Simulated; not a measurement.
# PrIO6H3, r2SCAN: a self-consistent calculation at fixed positions

Program: an electronic-structure code (development build), plane waves with its own PAW datasets. The cell is a known structure type with other elements put in, at an estimated volume, with no exact symmetry. It was generated, and needn't be a real material.

## Input

Lengths are in Å, energies in eV and positions fractional. Keys for the starting density, mixing and convergence are left out.

```yaml
crystal:
  lattice:
    - [4.87686, 0.0, 0.0]
    - [2.373419, 4.835987, 0.0]
    - [1.33336, 1.994132, 5.161145]
  atoms:
    - { symbol: Pr, position: [0.0, 0.0, 0.0] }
    - { symbol: I, position: [0.52212, 0.52248, 0.48254] }
    - { symbol: O, position: [0.7799, 0.4264, 0.7348] }
    - { symbol: O, position: [0.5422, 0.89, 0.3179] }
    - { symbol: O, position: [0.5049, 0.1288, 0.6672] }
    - { symbol: H, position: [0.692883, 0.131804, 0.69924] }
    - { symbol: O, position: [0.271, 0.5785, 0.2407] }
    - { symbol: O, position: [0.87, 0.3415, 0.2739] }
    - { symbol: H, position: [0.938767, 0.269294, 0.44834] }
    - { symbol: O, position: [0.1726, 0.6679, 0.7013] }
    - { symbol: H, position: [0.208726, 0.547688, 0.885459] }
kpoints:
  mp_grid: { grid: [4, 4, 4], shift: [0.5, 0.0, 0.5] }
magnetization:
  spin_polarized: false
scf:
  occupations: { method: fermi_dirac }
  lower_state_search: standard
hamiltonian:
  pseudopotentials: { kind: paw }
  xc: r2scan
basis:
  ecutwfc: 500
```

## Result

- Free energy: -17927.6077 eV per cell, -1629.7825 eV per atom (its zero depends on the PAW datasets)
- Energy extrapolated to zero smearing: -17927.4489 eV per cell
- Valence electrons: 69
- k-points at the start of the run: 32
- Spin: not polarised

Electrons near each atom are the smooth valence density's integral over a sphere (radii in Å: Pr 1.40, I 1.40, O 0.95, H 0.66). The spheres may overlap, only waves up to 11 Å⁻¹ are summed, and the values aren't ionic charges.

| Atom | Electrons |
|---|---|
| Pr 1 | 10.58 |
| I 2 | 16.58 |
| O 3 | 5.83 |
| O 4 | 5.75 |
| O 5 | 5.88 |
| H 6 | 1.12 |
| O 7 | 5.82 |
| O 8 | 5.91 |
| H 9 | 1.07 |
| O 10 | 5.93 |
| H 11 | 1.01 |

Long-wave Fourier components of the smooth valence density, as its integral over the cell times exp(-iG·r), in electrons:

| h k l | d, Å | Re | Im |
|---|---|---|---|
| 0 0 1 | 5.161 | -12.3 | -1.05 |
| 0 1 0 | 4.511 | -11.6 | 0.71 |
| 1 0 0 | 4.370 | -7.66 | 2.76 |
| 0 1 1 | 4.236 | 20.3 | 0.46 |
| 1 1 0 | 4.011 | 19.9 | -2.41 |
| 1 1 1 | 3.976 | -7.86 | 3.40 |
| 1 0 1 | 3.441 | 19.1 | -1.49 |
| 1 0 -1 | 3.238 | 20.0 | -4.21 |
| 0 1 -1 | 2.916 | 10.3 | -1.28 |
| 1 1 -1 | 2.711 | 3.78 | 2.10 |
| 0 1 2 | 2.698 | 1.68 | 0.23 |
| 1 1 2 | 2.678 | 18.1 | -2.05 |
| 1 2 1 | 2.669 | 5.27 | -0.77 |
| 1 -1 0 | 2.664 | -4.99 | 2.87 |

This state isn't known to be the ground state.
